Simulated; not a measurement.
# H3MgK, PBE: a self-consistent calculation at fixed positions

Program: an electronic-structure code (development build), plane waves with its own PAW datasets. The cell matches entry 1539294 of the Crystallography Open Database, at 1.019 times its volume per atom.

## Input

Lengths are in Å, energies in eV and positions fractional. Keys for the starting density, mixing and convergence are left out.

```yaml
crystal:
  lattice:
    - [4.0498, 0.0, 0.0]
    - [0.0, 4.0498, 0.0]
    - [0.0, 0.0, 4.0498]
  atoms:
    - { symbol: H, position: [0.0, 0.5, 0.5] }
    - { symbol: H, position: [0.5, 0.0, 0.5] }
    - { symbol: H, position: [0.5, 0.5, 0.0] }
    - { symbol: Mg, position: [0.5, 0.5, 0.5] }
    - { symbol: K, position: [0.0, 0.0, 0.0] }
kpoints:
  mp_grid: { grid: [5, 5, 5], shift: [0.5, 0.5, 0.5] }
magnetization:
  spin_polarized: false
scf:
  occupations: { method: cold, width: 0.2668 }
  lower_state_search: "off"
hamiltonian:
  pseudopotentials: { kind: paw }
  xc: pbe
basis:
  ecutwfc: 420
```

## Result

- Free energy: -3510.5012 eV per cell, -702.1002 eV per atom (its zero depends on the PAW datasets)
- Energy extrapolated to zero smearing: -3510.5012 eV per cell
- Valence electrons: 22
- k-points at the start of the run: 10
- Spin: not polarised

Electrons near each atom are the smooth valence density's integral over a sphere (radii in Å: H 0.66, Mg 1.40, K 1.40). The spheres may overlap, only waves up to 11 Å⁻¹ are summed, and the values aren't ionic charges.

| Atom | Electrons |
|---|---|
| H 1 | 0.66 |
| H 2 | 0.66 |
| H 3 | 0.66 |
| Mg 4 | 8.97 |
| K 5 | 7.87 |

Long-wave Fourier components of the smooth valence density, as its integral over the cell times exp(-iG·r), in electrons:

| h k l | d, Å | Re | Im |
|---|---|---|---|
| 0 0 1 | 4.050 | -2.57 | 0.00 |
| 0 1 0 | 4.050 | -2.57 | 0.00 |
| 1 0 0 | 4.050 | -2.57 | 0.00 |
| 0 1 1 | 2.864 | 11.0 | 0.00 |
| 0 1 -1 | 2.864 | 11.0 | 0.00 |
| 1 0 1 | 2.864 | 11.0 | 0.00 |
| 1 0 -1 | 2.864 | 11.0 | 0.00 |
| 1 1 0 | 2.864 | 11.0 | 0.00 |
| 1 -1 0 | 2.864 | 11.0 | 0.00 |
| 1 1 1 | 2.338 | -0.62 | 0.00 |
| 1 1 -1 | 2.338 | -0.62 | 0.00 |
| 1 -1 1 | 2.338 | -0.62 | 0.00 |
| 1 -1 -1 | 2.338 | -0.62 | 0.00 |
| 0 0 2 | 2.025 | 10.3 | 0.00 |

This state isn't known to be the ground state.
